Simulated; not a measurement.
# Sm3In3Pr3, PBE: a self-consistent calculation at fixed positions

Program: an electronic-structure code (development build), plane waves with its own PAW datasets. The cell is a known structure type with other elements put in, at an estimated volume. It was generated, and needn't be a real material.

## Input

Lengths are in Å, energies in eV and positions fractional. Keys for the starting density, mixing and convergence are left out.

```yaml
crystal:
  lattice:
    - [4.076838, 7.061289, 0.0]
    - [-4.076838, 7.061289, 0.0]
    - [0.0, 0.0, 5.037008]
  atoms:
    - { symbol: Sm, position: [0.56823, 0.43177, 0.0] }
    - { symbol: Sm, position: [0.43177, 0.0, 0.0] }
    - { symbol: Sm, position: [0.0, 0.56823, 0.0] }
    - { symbol: In, position: [0.0, 0.0, 0.0] }
    - { symbol: Pr, position: [0.2428, 0.7572, 0.5] }
    - { symbol: Pr, position: [0.7572, 0.0, 0.5] }
    - { symbol: Pr, position: [0.0, 0.2428, 0.5] }
    - { symbol: In, position: [0.3333, 0.3334, 0.5] }
    - { symbol: In, position: [0.6667, 0.6666, 0.5] }
kpoints:
  mp_grid: { grid: [3, 3, 4], shift: [0.0, 0.0, 0.5] }
magnetization:
  spin_polarized: false
scf:
  occupations: { method: fermi_dirac }
  lower_state_search: "off"
hamiltonian:
  pseudopotentials: { kind: paw }
  xc: pbe
basis:
  ecutwfc: 420
```

## Result

- Free energy: -62318.0377 eV per cell, -6924.2264 eV per atom (its zero depends on the PAW datasets)
- Energy extrapolated to zero smearing: -62316.1402 eV per cell
- Valence electrons: 126
- k-points at the start of the run: 8
- Spin: not polarised

Electrons near each atom are the smooth valence density's integral over a sphere (radii in Å: Sm 1.40, In 1.40, Pr 1.40). The spheres may overlap, only waves up to 11 Å⁻¹ are summed, and the values aren't ionic charges.

| Atom | Electrons |
|---|---|
| Sm 1 | 13.62 |
| Sm 2 | 13.62 |
| Sm 3 | 13.62 |
| In 4 | 11.61 |
| Pr 5 | 10.48 |
| Pr 6 | 10.48 |
| Pr 7 | 10.48 |
| In 8 | 11.58 |
| In 9 | 11.58 |

Long-wave Fourier components of the smooth valence density, as its integral over the cell times exp(-iG·r), in electrons:

| h k l | d, Å | Re | Im |
|---|---|---|---|
| 0 1 0 | 7.061 | 0.47 | 0.00 |
| 1 1 0 | 7.061 | 0.48 | 0.00 |
| 1 0 0 | 7.061 | 0.48 | 0.00 |
| 0 0 1 | 5.037 | -1.38 | 0.00 |
| 0 1 1 | 4.101 | 1.33 | 0.00 |
| 0 1 -1 | 4.101 | 1.33 | 0.00 |
| 1 1 1 | 4.101 | 1.32 | 0.00 |
| 1 1 -1 | 4.101 | 1.32 | 0.00 |
| 1 0 1 | 4.101 | 1.32 | 0.00 |
| 1 0 -1 | 4.101 | 1.32 | 0.00 |
| 1 2 0 | 4.077 | 8.64 | -2.48 |
| 1 -1 0 | 4.077 | 8.64 | -2.48 |
| 2 1 0 | 4.077 | 8.64 | 2.48 |
| 0 2 0 | 3.531 | 16.3 | 0.00 |

This state isn't known to be the ground state.
